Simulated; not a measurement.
# Mg2Sb2, PBE: a self-consistent calculation at fixed positions

Program: an electronic-structure code (development build), plane waves with its own PAW datasets. The cell is a known structure type with other elements put in, then strained and with its atoms displaced. It was generated, and needn't be a real material.

## Input

Lengths are in Å, energies in eV and positions fractional. Keys for the starting density, mixing and convergence are left out.

```yaml
crystal:
  lattice:
    - [4.808009, 0.024042, 0.047511]
    - [0.024042, 4.834831, -0.010033]
    - [0.045561, -0.009621, 4.636306]
  atoms:
    - { symbol: Mg, position: [0.996798, 0.509013, 0.51275] }
    - { symbol: Mg, position: [0.547267, 0.969137, 0.48104] }
    - { symbol: Sb, position: [0.015554, 0.008037, 0.012723] }
    - { symbol: Sb, position: [0.512806, 0.484076, 0.948482] }
kpoints:
  mp_grid: { grid: [4, 4, 4], shift: [0.0, 0.5, 0.0] }
magnetization:
  spin_polarized: false
scf:
  occupations: { method: fermi_dirac }
  lower_state_search: "off"
hamiltonian:
  pseudopotentials: { kind: paw }
  xc: pbe
basis:
  ecutwfc: 420
```

## Result

- Free energy: -16816.9045 eV per cell, -4204.2261 eV per atom (its zero depends on the PAW datasets)
- Energy extrapolated to zero smearing: -16816.8709 eV per cell
- Valence electrons: 50
- k-points at the start of the run: 32
- Spin: not polarised

Electrons near each atom are the smooth valence density's integral over a sphere (radii in Å: Mg 1.40, Sb 1.40). The spheres may overlap, only waves up to 11 Å⁻¹ are summed, and the values aren't ionic charges.

| Atom | Electrons |
|---|---|
| Mg 1 | 8.74 |
| Mg 2 | 8.73 |
| Sb 3 | 12.99 |
| Sb 4 | 13.00 |

Long-wave Fourier components of the smooth valence density, as its integral over the cell times exp(-iG·r), in electrons:

| h k l | d, Å | Re | Im |
|---|---|---|---|
| 0 1 0 | 4.835 | -0.10 | 0.33 |
| 1 0 0 | 4.807 | 0.35 | 2.45 |
| 0 0 1 | 4.636 | 6.25 | 2.48 |
| 1 1 0 | 3.426 | 4.73 | -0.22 |
| 1 -1 0 | 3.392 | 5.48 | 0.71 |
| 1 0 1 | 3.370 | 0.03 | -4.94 |
| 0 1 -1 | 3.353 | 0.26 | 2.06 |
| 0 1 1 | 3.339 | 1.06 | -8.52 |
| 1 0 -1 | 3.304 | 0.17 | -0.14 |
| 1 1 1 | 2.770 | 29.3 | 0.22 |
| 1 -1 1 | 2.760 | 29.3 | -2.36 |
| 1 1 -1 | 2.741 | 29.2 | -4.18 |
| 1 -1 -1 | 2.716 | 27.3 | -6.43 |
| 0 2 0 | 2.417 | 26.5 | 2.40 |

This state isn't known to be the ground state.
